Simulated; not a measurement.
# Zn6P4, a composed functional: a self-consistent calculation at fixed positions

Program: an electronic-structure code (development build), plane waves with its own PAW datasets. The cell is a known structure type with other elements put in, at an estimated volume. It was generated, and needn't be a real material.

## Input

Lengths are in Å, energies in eV and positions fractional. Keys for the starting density, mixing and convergence are left out.

```yaml
crystal:
  lattice:
    - [5.820334, 0.0, 0.0]
    - [0.0, 5.820334, 0.0]
    - [0.0, 0.0, 5.820334]
  atoms:
    - { symbol: Zn, position: [0.0, 0.5, 0.5] }
    - { symbol: Zn, position: [0.0, 0.5, 0.0] }
    - { symbol: Zn, position: [0.5, 0.0, 0.5] }
    - { symbol: Zn, position: [0.0, 0.0, 0.5] }
    - { symbol: Zn, position: [0.5, 0.0, 0.0] }
    - { symbol: Zn, position: [0.5, 0.5, 0.0] }
    - { symbol: P, position: [0.25, 0.25, 0.25] }
    - { symbol: P, position: [0.25, 0.75, 0.75] }
    - { symbol: P, position: [0.75, 0.75, 0.25] }
    - { symbol: P, position: [0.75, 0.25, 0.75] }
kpoints:
  mp_grid: { grid: [3, 3, 3], shift: [0.0, 0.0, 0.0] }
magnetization:
  spin_polarized: false
scf:
  occupations: { method: fermi_dirac }
  lower_state_search: "off"
hamiltonian:
  pseudopotentials: { kind: paw }
  xc: { exchange: { b88: 0.23, rpw86: 0.77 }, correlation: pbe }
basis:
  ecutwfc: 420
```

## Result

- Free energy: -23128.3635 eV per cell, -2312.8364 eV per atom (its zero depends on the PAW datasets)
- Energy extrapolated to zero smearing: -23128.3359 eV per cell
- Valence electrons: 92
- k-points at the start of the run: 4
- Spin: not polarised

Electrons near each atom are the smooth valence density's integral over a sphere (radii in Å: Zn 1.40, P 1.39). The spheres may overlap, only waves up to 11 Å⁻¹ are summed, and the values aren't ionic charges.

| Atom | Electrons |
|---|---|
| Zn 1 | 11.15 |
| Zn 2 | 11.15 |
| Zn 3 | 11.15 |
| Zn 4 | 11.15 |
| Zn 5 | 11.15 |
| Zn 6 | 11.15 |
| P 7 | 4.51 |
| P 8 | 4.51 |
| P 9 | 4.51 |
| P 10 | 4.51 |

Long-wave Fourier components of the smooth valence density, as its integral over the cell times exp(-iG·r), in electrons:

| h k l | d, Å | Re | Im |
|---|---|---|---|
| 0 1 1 | 4.116 | -19.1 | 0.00 |
| 0 1 -1 | 4.116 | -19.1 | 0.00 |
| 1 0 1 | 4.116 | -19.1 | 0.00 |
| 1 0 -1 | 4.116 | -19.1 | 0.00 |
| 1 1 0 | 4.116 | -19.1 | 0.00 |
| 1 -1 0 | 4.116 | -19.1 | 0.00 |
| 1 1 1 | 3.360 | 0.00 | 9.02 |
| 1 1 -1 | 3.360 | 0.00 | -9.02 |
| 1 -1 1 | 3.360 | 0.00 | -9.02 |
| 1 -1 -1 | 3.360 | 0.00 | 9.02 |
| 0 0 2 | 2.910 | 42.9 | 0.00 |
| 0 2 0 | 2.910 | 42.9 | 0.00 |
| 2 0 0 | 2.910 | 42.9 | 0.00 |
| 1 1 2 | 2.376 | -14.5 | 0.00 |

This state isn't known to be the ground state.
